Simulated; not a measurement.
# Sr2H2Ge2Ga2, r2SCAN: a self-consistent calculation at fixed positions

Program: an electronic-structure code (development build), plane waves with its own PAW datasets. The cell is strained, with displaced atoms. It was generated, and needn't be a real material.

## Input

Lengths are in Å, energies in eV and positions fractional. Keys for the starting density, mixing and convergence are left out.

```yaml
crystal:
  lattice:
    - [4.453519, 0.028183, -5.053639]
    - [-2.123127, 3.49636, 0.067316]
    - [4.346676, 0.149461, 4.962858]
  atoms:
    - { symbol: Sr, position: [0.01148, 0.019815, 0.019605] }
    - { symbol: Sr, position: [0.472085, 0.983144, 0.506891] }
    - { symbol: H, position: [0.421515, 0.385079, 0.321985] }
    - { symbol: H, position: [0.912356, 0.387401, 0.787597] }
    - { symbol: Ge, position: [0.40344, 0.634326, 0.889913] }
    - { symbol: Ge, position: [0.938598, 0.655114, 0.376777] }
    - { symbol: Ga, position: [0.045508, 0.288053, 0.639019] }
    - { symbol: Ga, position: [0.502889, 0.284387, 0.089943] }
kpoints:
  mp_grid: { grid: [3, 5, 3], shift: [0.0, 0.5, 0.5] }
magnetization:
  spin_polarized: false
scf:
  occupations: { method: cold, width: 0.1993 }
  lower_state_search: "off"
hamiltonian:
  pseudopotentials: { kind: paw }
  xc: r2scan
basis:
  ecutwfc: 500
```

## Result

- Free energy: -23331.8701 eV per cell, -2916.4838 eV per atom (its zero depends on the PAW datasets)
- Energy extrapolated to zero smearing: -23331.8701 eV per cell
- Valence electrons: 76
- k-points at the start of the run: 23
- Spin: not polarised

Electrons near each atom are the smooth valence density's integral over a sphere (radii in Å: Sr 1.40, H 0.66, Ge 1.40, Ga 1.40). The spheres may overlap, only waves up to 11 Å⁻¹ are summed, and the values aren't ionic charges.

| Atom | Electrons |
|---|---|
| Sr 1 | 8.07 |
| Sr 2 | 8.04 |
| H 3 | 0.71 |
| H 4 | 0.77 |
| Ge 5 | 13.21 |
| Ge 6 | 12.98 |
| Ga 7 | 12.46 |
| Ga 8 | 12.25 |

Long-wave Fourier components of the smooth valence density, as the integral over the cell of the density times exp(-iG·r), in electrons:

| h k l | d, Å | Re | Im |
|---|---|---|---|
| 1 0 0 | 6.076 | 1.00 | -7.46 |
| 0 0 1 | 6.045 | 2.78 | 1.32 |
| 1 0 -1 | 5.006 | -26.6 | -5.59 |
| 1 -1 0 | 3.826 | 1.51 | 0.22 |
| 1 0 1 | 3.807 | -8.74 | -4.56 |
| 0 1 -1 | 3.741 | -4.69 | -1.87 |
| 1 -1 1 | 3.665 | -12.8 | 1.24 |
| 0 1 0 | 3.538 | -7.91 | -3.56 |
| 2 0 -1 | 3.063 | -1.78 | 4.80 |
| 1 0 -2 | 3.051 | -6.36 | -1.52 |
| 2 0 0 | 3.038 | 37.1 | 12.9 |
| 0 0 2 | 3.023 | 12.3 | 1.52 |
| 2 -1 0 | 3.002 | 15.2 | -0.10 |
| 1 -1 -1 | 2.924 | 36.4 | 1.96 |

This state isn't known to be the ground state.
